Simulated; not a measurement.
# In2Sb4S7Br2, a composed functional: a self-consistent calculation at fixed positions

Program: an electronic-structure code (development build), plane waves with its own PAW datasets. The cell is a crystal's, with a point defect. It was generated, and needn't be a real material.

## Input

Lengths are in Å, energies in eV and positions fractional. Keys for the starting density, mixing and convergence are left out.

```yaml
crystal:
  lattice:
    - [0.048702, 3.966601, 0.008111]
    - [9.939767, -1.856242, -0.20679]
    - [-4.129069, 1.906364, -10.369771]
  atoms:
    - { symbol: In, position: [0.362821, 0.124403, 0.436241] }
    - { symbol: In, position: [0.677022, 0.888371, 0.560813] }
    - { symbol: Sb, position: [0.026029, 0.3042, 0.2243] }
    - { symbol: Sb, position: [0.945008, 0.690715, 0.792637] }
    - { symbol: Sb, position: [0.724732, 0.303671, 0.891618] }
    - { symbol: Sb, position: [0.334121, 0.702771, 0.108318] }
    - { symbol: S, position: [0.203938, 0.06088, 0.647426] }
    - { symbol: S, position: [0.818936, 0.923088, 0.358081] }
    - { symbol: S, position: [0.295682, 0.515607, 0.875929] }
    - { symbol: S, position: [0.676081, 0.510652, 0.124029] }
    - { symbol: S, position: [0.104231, 0.156843, 0.965662] }
    - { symbol: S, position: [0.943777, 0.850584, 0.034837] }
    - { symbol: S, position: [0.439621, 0.121948, 0.208197] }
    - { symbol: Br, position: [0.872344, 0.318432, 0.517823] }
    - { symbol: Br, position: [0.127709, 0.664165, 0.469229] }
kpoints:
  mp_grid: { grid: [5, 2, 2], shift: [0.5, 0.0, 0.5] }
magnetization:
  spin_polarized: false
scf:
  occupations: { method: fermi_dirac }
  lower_state_search: "off"
hamiltonian:
  pseudopotentials: { kind: paw }
  xc:
    exchange: { pbe: { weight: 1.0, kappa: 0.835, mu: 0.1641 } }
    correlation: pbesol
basis:
  ecutwfc: 420
```

## Result

- Free energy: -48684.4387 eV per cell, -3245.6292 eV per atom (its zero depends on the PAW datasets)
- Energy extrapolated to zero smearing: -48684.3844 eV per cell
- Valence electrons: 142
- k-points at the start of the run: 10
- Spin: not polarised

Electrons near each atom are the smooth valence density's integral over a sphere (radii in Å: In 1.40, Sb 1.40, S 1.32, Br 1.40). The spheres may overlap, only waves up to 11 Å⁻¹ are summed, and the values aren't ionic charges.

| Atom | Electrons |
|---|---|
| In 1 | 11.41 |
| In 2 | 11.41 |
| Sb 3 | 12.81 |
| Sb 4 | 12.80 |
| Sb 5 | 12.80 |
| Sb 6 | 12.85 |
| S 7 | 5.25 |
| S 8 | 5.29 |
| S 9 | 5.18 |
| S 10 | 5.19 |
| S 11 | 5.11 |
| S 12 | 5.16 |
| S 13 | 5.22 |
| Br 14 | 6.09 |
| Br 15 | 6.02 |

Long-wave Fourier components of the smooth valence density, as its integral over the cell times exp(-iG·r), in electrons:

| h k l | d, Å | Re | Im |
|---|---|---|---|
| 0 0 1 | 10.456 | 5.99 | -6.34 |
| 0 1 0 | 9.324 | 2.75 | -3.42 |
| 0 1 -1 | 8.633 | -14.5 | 5.27 |
| 0 1 1 | 5.989 | -34.4 | -2.00 |
| 0 1 -2 | 5.454 | -5.86 | 7.16 |
| 0 0 2 | 5.228 | 10.1 | 1.30 |
| 0 2 -1 | 4.957 | -15.2 | -4.09 |
| 0 2 0 | 4.662 | -28.4 | -5.59 |
| 0 2 -2 | 4.317 | -0.29 | 6.36 |
| 0 1 2 | 3.998 | 27.2 | -0.74 |
| 1 0 0 | 3.885 | 12.0 | 1.62 |
| 1 -1 1 | 3.845 | 13.2 | 1.07 |
| 0 2 1 | 3.790 | -13.2 | 0.01 |
| 1 0 1 | 3.777 | -10.0 | 4.25 |

This state isn't known to be the ground state.
